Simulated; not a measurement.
# P6Sr2, r2SCAN: a self-consistent calculation at fixed positions

Program: an electronic-structure code (development build), plane waves with its own PAW datasets. The cell matches entry 1531295 of the Crystallography Open Database, at 0.969 times its volume per atom.

## Input

Lengths are in Å, energies in eV and positions fractional. Keys for the starting density, mixing and convergence are left out.

```yaml
crystal:
  lattice:
    - [4.55191367, 3.60629925, 0.0]
    - [4.55191367, -3.60629925, 0.0]
    - [2.24090329, 0.0, -5.16604347]
  atoms:
    - { symbol: P, position: [0.0105, 0.0105, 0.6906] }
    - { symbol: P, position: [0.9895, 0.9895, 0.3094] }
    - { symbol: Sr, position: [0.3382, 0.3382, 0.8523] }
    - { symbol: Sr, position: [0.6618, 0.6618, 0.1477] }
    - { symbol: P, position: [0.3964, 0.8844, 0.6795] }
    - { symbol: P, position: [0.1156, 0.6036, 0.3205] }
    - { symbol: P, position: [0.6036, 0.1156, 0.3205] }
    - { symbol: P, position: [0.8844, 0.3964, 0.6795] }
kpoints:
  mp_grid: { grid: [4, 4, 4], shift: [0.0, 0.0, 0.0] }
magnetization:
  spin_polarized: false
scf:
  occupations: { method: fermi_dirac, width: 0.0549 }
  lower_state_search: "off"
hamiltonian:
  pseudopotentials: { kind: paw }
  xc: r2scan
basis:
  ecutwfc: 500
```

## Result

- Free energy: -11671.3981 eV per cell, -1458.9248 eV per atom (its zero depends on the PAW datasets)
- Energy extrapolated to zero smearing: -11671.3959 eV per cell
- Valence electrons: 50
- k-points at the start of the run: 24
- Spin: not polarised

Electrons near each atom are the smooth valence density's integral over a sphere (radii in Å: P 1.39, Sr 1.40). The spheres may overlap, only waves up to 11 Å⁻¹ are summed, and the values aren't ionic charges.

| Atom | Electrons |
|---|---|
| P 1 | 4.88 |
| P 2 | 4.88 |
| Sr 3 | 8.07 |
| Sr 4 | 8.07 |
| P 5 | 4.78 |
| P 6 | 4.78 |
| P 7 | 4.78 |
| P 8 | 4.78 |

Long-wave Fourier components of the smooth valence density, as its integral over the cell times exp(-iG·r), in electrons:

| h k l | d, Å | Re | Im |
|---|---|---|---|
| 0 1 0 | 5.459 | -0.99 | 0.00 |
| 1 0 0 | 5.459 | -0.99 | 0.00 |
| 0 0 1 | 5.166 | 0.14 | 0.00 |
| 0 1 1 | 4.361 | 2.85 | 0.00 |
| 1 0 1 | 4.361 | 2.85 | 0.00 |
| 1 1 0 | 4.176 | -2.08 | 0.00 |
| 1 1 1 | 4.155 | -2.39 | 0.00 |
| 1 -1 0 | 3.606 | 6.09 | 0.00 |
| 0 1 -1 | 3.343 | -11.7 | 0.00 |
| 1 0 -1 | 3.343 | -11.7 | 0.00 |
| 1 -1 1 | 2.957 | 7.22 | 0.00 |
| 1 -1 -1 | 2.957 | 7.22 | 0.00 |
| 1 2 1 | 2.769 | 4.62 | 0.00 |
| 2 1 1 | 2.769 | 4.62 | 0.00 |

This state isn't known to be the ground state.
